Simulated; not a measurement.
# H2S, a composed functional: a self-consistent calculation at fixed positions

Program: an electronic-structure code (development build), plane waves with its own PAW datasets. The cell is a known structure type with other elements put in, at an estimated volume, with no exact symmetry. It was generated, and needn't be a real material.

## Input

Lengths are in Å, energies in eV and positions fractional. Keys for the starting density, mixing and convergence are left out.

```yaml
crystal:
  lattice:
    - [0.06678533, 2.82623144, 2.81967582]
    - [2.78951839, 0.06364677, 2.82281539]
    - [2.81010286, 2.84995447, 0.0430623]
  atoms:
    - { symbol: H, position: [0.221139, 0.187725, 0.298065] }
    - { symbol: H, position: [0.704094, 0.772848, 0.798914] }
    - { symbol: S, position: [0.992511, 0.019162, 0.005811] }
kpoints:
  mp_grid: { grid: [6, 6, 6], shift: [0.0, 0.0, 0.5] }
magnetization:
  spin_polarized: false
scf:
  occupations: { method: fermi_dirac, width: 0.0603 }
  lower_state_search: "off"
hamiltonian:
  pseudopotentials: { kind: paw }
  xc:
    exchange: { pbe: { weight: 1.0, kappa: 1.143, mu: 0.1957 } }
    correlation: { pbe: { weight: 1.0, beta: 0.0392 } }
basis:
  ecutwfc: 420
```

## Result

- Free energy: -930.9973 eV per cell, -310.3324 eV per atom (its zero depends on the PAW datasets)
- Energy extrapolated to zero smearing: -930.9940 eV per cell
- Valence electrons: 8
- k-points at the start of the run: 108
- Spin: not polarised

Electrons near each atom are the smooth valence density's integral over a sphere (radii in Å: H 0.66, S 1.32). The spheres may overlap, only waves up to 11 Å⁻¹ are summed, and the values aren't ionic charges.

| Atom | Electrons |
|---|---|
| H 1 | 0.40 |
| H 2 | 0.40 |
| S 3 | 4.85 |

Long-wave Fourier components of the smooth valence density, as the integral over the cell of the density times exp(-iG·r), in electrons:

| h k l | d, Å | Re | Im |
|---|---|---|---|
| 1 1 1 | 3.289 | 2.65 | -0.34 |
| 0 0 1 | 3.223 | 2.82 | -0.09 |
| 0 1 0 | 3.191 | 3.02 | -0.30 |
| 1 0 0 | 3.185 | 2.71 | 0.10 |
| 1 0 1 | 2.805 | 1.24 | 0.09 |
| 1 1 0 | 2.799 | 1.29 | -0.56 |
| 0 1 1 | 2.765 | 1.21 | -0.16 |
| 1 1 2 | 2.001 | 1.32 | -0.27 |
| 2 1 1 | 1.995 | 1.29 | 0.16 |
| 1 2 1 | 1.983 | 1.19 | -0.04 |
| 0 1 -1 | 1.968 | 1.18 | 0.21 |
| 1 0 -1 | 1.951 | 1.14 | 0.39 |
| 1 -1 0 | 1.939 | 1.15 | 0.17 |
| 2 1 2 | 1.713 | 0.36 | 0.00 |

This state isn't known to be the ground state.
